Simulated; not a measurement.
# BCsRu3, r2SCAN: a self-consistent calculation at fixed positions

Program: an electronic-structure code (development build), plane waves with its own PAW datasets. The cell is a known structure type with other elements put in, at an estimated volume. It was generated, and needn't be a real material.

## Input

Lengths are in Å, energies in eV and positions fractional. Keys for the starting density, mixing and convergence are left out.

```yaml
crystal:
  lattice:
    - [4.470755, 0.0, 0.0]
    - [0.0, 4.470755, 0.0]
    - [0.0, 0.0, 4.470755]
  atoms:
    - { symbol: B, position: [0.5, 0.5, 0.5] }
    - { symbol: Cs, position: [0.0, 0.0, 0.0] }
    - { symbol: Ru, position: [0.0, 0.5, 0.5] }
    - { symbol: Ru, position: [0.5, 0.0, 0.5] }
    - { symbol: Ru, position: [0.5, 0.5, 0.0] }
kpoints:
  mp_grid: { grid: [4, 4, 4], shift: [0.5, 0.5, 0.5] }
magnetization:
  spin_polarized: false
scf:
  occupations: { method: fermi_dirac }
  lower_state_search: "off"
hamiltonian:
  pseudopotentials: { kind: paw }
  xc: r2scan
basis:
  ecutwfc: 500
```

## Result

- Free energy: -23508.2066 eV per cell, -4701.6413 eV per atom (its zero depends on the PAW datasets)
- Energy extrapolated to zero smearing: -23508.0596 eV per cell
- Valence electrons: 60
- k-points at the start of the run: 4
- Spin: not polarised

Electrons near each atom are the smooth valence density's integral over a sphere (radii in Å: B 1.15, Cs 1.40, Ru 1.40). The spheres may overlap, only waves up to 11 Å⁻¹ are summed, and the values aren't ionic charges.

| Atom | Electrons |
|---|---|
| B 1 | 3.00 |
| Cs 2 | 6.80 |
| Ru 3 | 14.96 |
| Ru 4 | 14.96 |
| Ru 5 | 14.96 |

Long-wave Fourier components of the smooth valence density, as its integral over the cell times exp(-iG·r), in electrons:

| h k l | d, Å | Re | Im |
|---|---|---|---|
| 0 0 1 | 4.471 | -9.38 | 0.00 |
| 0 1 0 | 4.471 | -9.38 | 0.00 |
| 1 0 0 | 4.471 | -9.38 | 0.00 |
| 0 1 1 | 3.161 | -5.38 | 0.00 |
| 0 1 -1 | 3.161 | -5.38 | 0.00 |
| 1 0 1 | 3.161 | -5.38 | 0.00 |
| 1 0 -1 | 3.161 | -5.38 | 0.00 |
| 1 1 0 | 3.161 | -5.38 | 0.00 |
| 1 -1 0 | 3.161 | -5.38 | 0.00 |
| 1 1 1 | 2.581 | 25.8 | 0.00 |
| 1 1 -1 | 2.581 | 25.8 | 0.00 |
| 1 -1 1 | 2.581 | 25.8 | 0.00 |
| 1 -1 -1 | 2.581 | 25.8 | 0.00 |
| 0 0 2 | 2.235 | 22.4 | 0.00 |

This state isn't known to be the ground state.
